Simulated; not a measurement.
# YbO3V, a composed functional: a self-consistent calculation at fixed positions

Program: an electronic-structure code (development build), plane waves with its own PAW datasets. The cell is a known structure type with other elements put in, at an estimated volume. It was generated, and needn't be a real material.

## Input

Lengths are in Å, energies in eV and positions fractional. Keys for the starting density, mixing and convergence are left out.

```yaml
crystal:
  lattice:
    - [3.768128, 0.0, 0.0]
    - [0.0, 3.768128, 0.0]
    - [0.0, 0.0, 3.768128]
  atoms:
    - { symbol: Yb, position: [0.0, 0.0, 0.0], spin: 1.0 }
    - { symbol: O, position: [0.5, 0.5, 0.0] }
    - { symbol: O, position: [0.0, 0.5, 0.5] }
    - { symbol: O, position: [0.5, 0.0, 0.5] }
    - { symbol: V, position: [0.5, 0.5, 0.5], spin: -2.0 }
kpoints:
  mp_grid: { grid: [5, 5, 5], shift: [0, 0, 0] }
magnetization:
  spin_polarized: true
scf:
  occupations: { method: fermi_dirac }
hamiltonian:
  pseudopotentials: { kind: paw }
  xc: { exchange: pbe, correlation: pbe, exx: { coeff: 0.41 } }
basis:
  ecutwfc: 420
```

## Result

- Free energy: -18409.5128 eV per cell, -3681.9026 eV per atom (its zero depends on the PAW datasets)
- Energy extrapolated to zero smearing: -18409.5128 eV per cell
- Valence electrons: 55
- k-points at the start of the run: 10
- Spin: collinear
- Total spin moment of the cell: about -1.0 μB

Electrons near each atom are the smooth valence density's integral over a sphere (radii in Å: Yb 1.40, O 0.95, V 1.40). The spheres may overlap, only waves up to 11 Å⁻¹ are summed, and the values aren't ionic charges. The spin moments are the program's own, from other spheres that don't overlap.

| Atom | Electrons | Spin moment, μB |
|---|---|---|
| Yb 1 | 21.51 | 0.98 |
| O 2 | 5.87 | -0.02 |
| O 3 | 5.88 | -0.03 |
| O 4 | 5.87 | -0.02 |
| V 5 | 14.06 | -1.45 |

Long-wave Fourier components of the smooth valence density, as the integral over the cell of the density times exp(-iG·r), in electrons:

| h k l | d, Å | Re | Im |
|---|---|---|---|
| 0 0 1 | 3.768 | 3.48 | 0.00 |
| 0 1 0 | 3.768 | 3.48 | 0.00 |
| 1 0 0 | 3.768 | 3.49 | 0.00 |
| 0 1 1 | 2.664 | 18.3 | 0.00 |
| 0 1 -1 | 2.664 | 18.4 | 0.00 |
| 1 0 1 | 2.664 | 18.4 | 0.00 |
| 1 0 -1 | 2.664 | 18.3 | 0.00 |
| 1 1 0 | 2.664 | 18.3 | 0.00 |
| 1 -1 0 | 2.664 | 18.4 | 0.00 |
| 1 1 1 | 2.175 | 16.8 | 0.00 |
| 1 1 -1 | 2.175 | 16.8 | 0.00 |
| 1 -1 1 | 2.175 | 16.7 | 0.00 |
| 1 -1 -1 | 2.175 | 16.8 | 0.00 |
| 0 0 2 | 1.884 | 24.7 | 0.00 |

This state isn't known to be the ground state. A hybrid can settle in a wrong state on a partly filled d or f shell, so these values are doubtful.
